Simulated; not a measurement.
# Cd2Rh4O8, a composed functional: a self-consistent calculation at fixed positions

Program: an electronic-structure code (development build), plane waves with its own PAW datasets. The cell is strained, with displaced atoms. It was generated, and needn't be a real material.

## Input

Lengths are in Å, energies in eV and positions fractional. Keys for the starting density, mixing and convergence are left out.

```yaml
crystal:
  lattice:
    - [-0.019369, 4.364962, 4.353717]
    - [4.319817, 0.021025, 4.313324]
    - [4.390808, 4.39556, -0.049967]
  atoms:
    - { symbol: Cd, position: [0.990926, 0.982651, 0.00938] }
    - { symbol: Cd, position: [0.242496, 0.28026, 0.241779] }
    - { symbol: Rh, position: [0.642723, 0.622418, 0.628824] }
    - { symbol: Rh, position: [0.082582, 0.660738, 0.629777] }
    - { symbol: Rh, position: [0.65055, 0.595999, 0.111051] }
    - { symbol: Rh, position: [0.598858, 0.140277, 0.613326] }
    - { symbol: O, position: [0.398122, 0.374947, 0.369254] }
    - { symbol: O, position: [0.416883, 0.900871, 0.846185] }
    - { symbol: O, position: [0.401563, 0.372142, 0.817955] }
    - { symbol: O, position: [0.871571, 0.414222, 0.888272] }
    - { symbol: O, position: [0.847914, 0.378414, 0.370279] }
    - { symbol: O, position: [0.867442, 0.857552, 0.867658] }
    - { symbol: O, position: [0.397623, 0.82362, 0.383792] }
    - { symbol: O, position: [0.883152, 0.821656, 0.409971] }
kpoints:
  mp_grid: { grid: [4, 4, 4], shift: [0.5, 0.0, 0.0] }
magnetization:
  spin_polarized: false
scf:
  occupations: { method: fermi_dirac }
  lower_state_search: "off"
hamiltonian:
  pseudopotentials: { kind: paw }
  xc: { exchange: { rpw86: 0.64, pbe: 0.36 }, correlation: pbe }
basis:
  ecutwfc: 420
```

## Result

- Free energy: -46849.0231 eV per cell, -3346.3588 eV per atom (its zero depends on the PAW datasets)
- Energy extrapolated to zero smearing: -46848.9955 eV per cell
- Valence electrons: 156
- k-points at the start of the run: 32
- Spin: not polarised

Electrons near each atom are the smooth valence density's integral over a sphere (radii in Å: Cd 1.40, Rh 1.40, O 0.95). The spheres may overlap, only waves up to 11 Å⁻¹ are summed, and the values aren't ionic charges.

| Atom | Electrons |
|---|---|
| Cd 1 | 19.07 |
| Cd 2 | 19.18 |
| Rh 3 | 16.43 |
| Rh 4 | 16.80 |
| Rh 5 | 16.91 |
| Rh 6 | 16.88 |
| O 7 | 5.75 |
| O 8 | 5.72 |
| O 9 | 5.68 |
| O 10 | 5.83 |
| O 11 | 5.70 |
| O 12 | 5.76 |
| O 13 | 5.59 |
| O 14 | 5.82 |

Long-wave Fourier components of the smooth valence density, as its integral over the cell times exp(-iG·r), in electrons:

| h k l | d, Å | Re | Im |
|---|---|---|---|
| 0 0 1 | 5.098 | -4.41 | 5.12 |
| 1 0 0 | 5.051 | -1.85 | 11.2 |
| 1 1 1 | 5.021 | -2.75 | -9.73 |
| 0 1 0 | 4.988 | -10.1 | 6.85 |
| 1 0 1 | 4.370 | 0.88 | -1.32 |
| 0 1 1 | 4.364 | -5.49 | 3.71 |
| 1 1 0 | 4.358 | -4.87 | 5.28 |
| 1 0 -1 | 3.116 | 29.2 | 3.14 |
| 1 1 2 | 3.106 | 28.0 | -1.61 |
| 0 1 -1 | 3.089 | 27.8 | -5.30 |
| 2 1 1 | 3.083 | 28.2 | 3.40 |
| 1 -1 0 | 3.070 | 28.1 | -13.4 |
| 1 2 1 | 3.052 | 26.1 | 1.80 |
| 0 1 2 | 2.656 | 25.3 | 25.3 |

This state isn't known to be the ground state.
